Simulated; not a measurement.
# F6NCs, PBE: a self-consistent calculation at fixed positions

Program: an electronic-structure code (development build), plane waves with its own PAW datasets. The cell is a known structure type with other elements put in, then strained and with its atoms displaced. It was generated, and needn't be a real material.

## Input

Lengths are in Å, energies in eV and positions fractional. Keys for the starting density, mixing and convergence are left out.

```yaml
crystal:
  lattice:
    - [3.923348, 2.197718, 2.666189]
    - [-3.869174, 2.097834, 2.671244]
    - [-0.059415, -4.322937, 2.691605]
  atoms:
    - { symbol: F, position: [0.185305, 0.923365, 0.288223] }
    - { symbol: F, position: [0.273845, 0.190628, 0.924763] }
    - { symbol: F, position: [0.917892, 0.303794, 0.192109] }
    - { symbol: F, position: [0.813569, 0.094089, 0.697199] }
    - { symbol: F, position: [0.722434, 0.803592, 0.074642] }
    - { symbol: F, position: [0.074844, 0.721923, 0.811455] }
    - { symbol: "N", position: [0.001787, 0.994153, 0.996518] }
    - { symbol: Cs, position: [0.495936, 0.501009, 0.508842] }
kpoints:
  mp_grid: { grid: [4, 4, 4], shift: [0.0, 0.0, 0.5] }
magnetization:
  spin_polarized: false
scf:
  occupations: { method: fermi_dirac }
  lower_state_search: "off"
hamiltonian:
  pseudopotentials: { kind: paw }
  xc: pbe
basis:
  ecutwfc: 420
```

## Result

- Free energy: -10892.3110 eV per cell, -1361.5389 eV per atom (its zero depends on the PAW datasets)
- Energy extrapolated to zero smearing: -10892.1977 eV per cell
- Valence electrons: 56
- k-points at the start of the run: 32
- Spin: not polarised

Electrons near each atom are the smooth valence density's integral over a sphere (radii in Å: F 0.96, N 1.02, Cs 1.40). The spheres may overlap, only waves up to 11 Å⁻¹ are summed, and the values aren't ionic charges.

| Atom | Electrons |
|---|---|
| F 1 | 6.49 |
| F 2 | 6.50 |
| F 3 | 6.44 |
| F 4 | 6.46 |
| F 5 | 6.49 |
| F 6 | 6.49 |
| N 7 | 4.17 |
| Cs 8 | 6.68 |

Long-wave Fourier components of the smooth valence density, as its integral over the cell times exp(-iG·r), in electrons:

| h k l | d, Å | Re | Im |
|---|---|---|---|
| 1 0 0 | 5.156 | 12.4 | 0.10 |
| 0 1 0 | 5.091 | 10.3 | -0.11 |
| 0 0 1 | 5.054 | 10.6 | 0.20 |
| 1 -1 0 | 3.895 | 8.62 | -0.98 |
| 1 0 -1 | 3.816 | 8.53 | -0.23 |
| 0 1 -1 | 3.732 | 7.14 | 0.42 |
| 0 1 1 | 3.458 | 6.88 | 1.14 |
| 1 0 1 | 3.433 | 7.75 | -0.50 |
| 1 1 0 | 3.401 | 7.49 | -0.82 |
| 1 -1 -1 | 3.117 | 6.26 | -1.57 |
| 1 -1 1 | 3.054 | 5.21 | -0.63 |
| 1 1 -1 | 2.993 | 3.60 | -1.37 |
| 1 1 1 | 2.676 | -23.8 | 0.56 |
| 2 0 0 | 2.578 | -6.21 | 0.05 |

This state isn't known to be the ground state.
